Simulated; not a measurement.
# Ag3Nd, ωPBEh: a self-consistent calculation at fixed positions

Program: an electronic-structure code (development build), plane waves with its own PAW datasets. The cell is a known structure type with other elements put in, at an estimated volume. It was generated, and needn't be a real material.

## Input

Lengths are in Å, energies in eV and positions fractional. Keys for the starting density, mixing and convergence are left out.

```yaml
crystal:
  lattice:
    - [4.495461, 0.0, 0.0]
    - [0.0, 4.495461, 0.0]
    - [0.0, 0.0, 4.495461]
  atoms:
    - { symbol: Ag, position: [0.0, 0.5, 0.5] }
    - { symbol: Ag, position: [0.5, 0.0, 0.5] }
    - { symbol: Ag, position: [0.5, 0.5, 0.0] }
    - { symbol: Nd, position: [0.0, 0.0, 0.0] }
kpoints:
  mp_grid: { grid: [2, 2, 2], shift: [0, 0, 0] }
magnetization:
  spin_polarized: false
scf:
  occupations: { method: cold, width: 0.1642 }
hamiltonian:
  pseudopotentials: { kind: paw }
  xc: wpbeh
basis:
  ecutwfc: 420
```

## Result

The hybrid ran on the mesh above. Its free energy and density were then corrected to a 4×4×4 mesh, by adding the change that a PBE run showed between the two meshes.

- Free energy: -30098.6692 eV per cell, -7524.6673 eV per atom (its zero depends on the PAW datasets)
- Valence electrons: 71
- Spin: not polarised

Electrons near each atom are the smooth valence density's integral over a sphere (radii in Å: Ag 1.40, Nd 1.40). The spheres may overlap, only waves up to 11 Å⁻¹ are summed, and the values aren't ionic charges.

| Atom | Electrons |
|---|---|
| Ag 1 | 18.05 |
| Ag 2 | 18.05 |
| Ag 3 | 18.05 |
| Nd 4 | 11.46 |

Long-wave Fourier components of the smooth valence density, as its integral over the cell times exp(-iG·r), in electrons:

| h k l | d, Å | Re | Im |
|---|---|---|---|
| 0 0 1 | 4.495 | -6.22 | 0.00 |
| 0 1 0 | 4.495 | -6.22 | 0.00 |
| 1 0 0 | 4.495 | -6.22 | 0.00 |
| 0 1 1 | 3.179 | -6.16 | 0.00 |
| 0 1 -1 | 3.179 | -6.16 | 0.00 |
| 1 0 1 | 3.179 | -6.16 | 0.00 |
| 1 0 -1 | 3.179 | -6.16 | 0.00 |
| 1 1 0 | 3.179 | -6.16 | 0.00 |
| 1 -1 0 | 3.179 | -6.16 | 0.00 |
| 1 1 1 | 2.595 | 39.0 | 0.00 |
| 1 1 -1 | 2.595 | 39.1 | 0.00 |
| 1 -1 1 | 2.595 | 39.0 | 0.00 |
| 1 -1 -1 | 2.595 | 39.0 | 0.00 |
| 0 0 2 | 2.248 | 33.2 | 0.00 |

A later search on this cell and these settings reached a lower state, so the state above isn't the ground state.
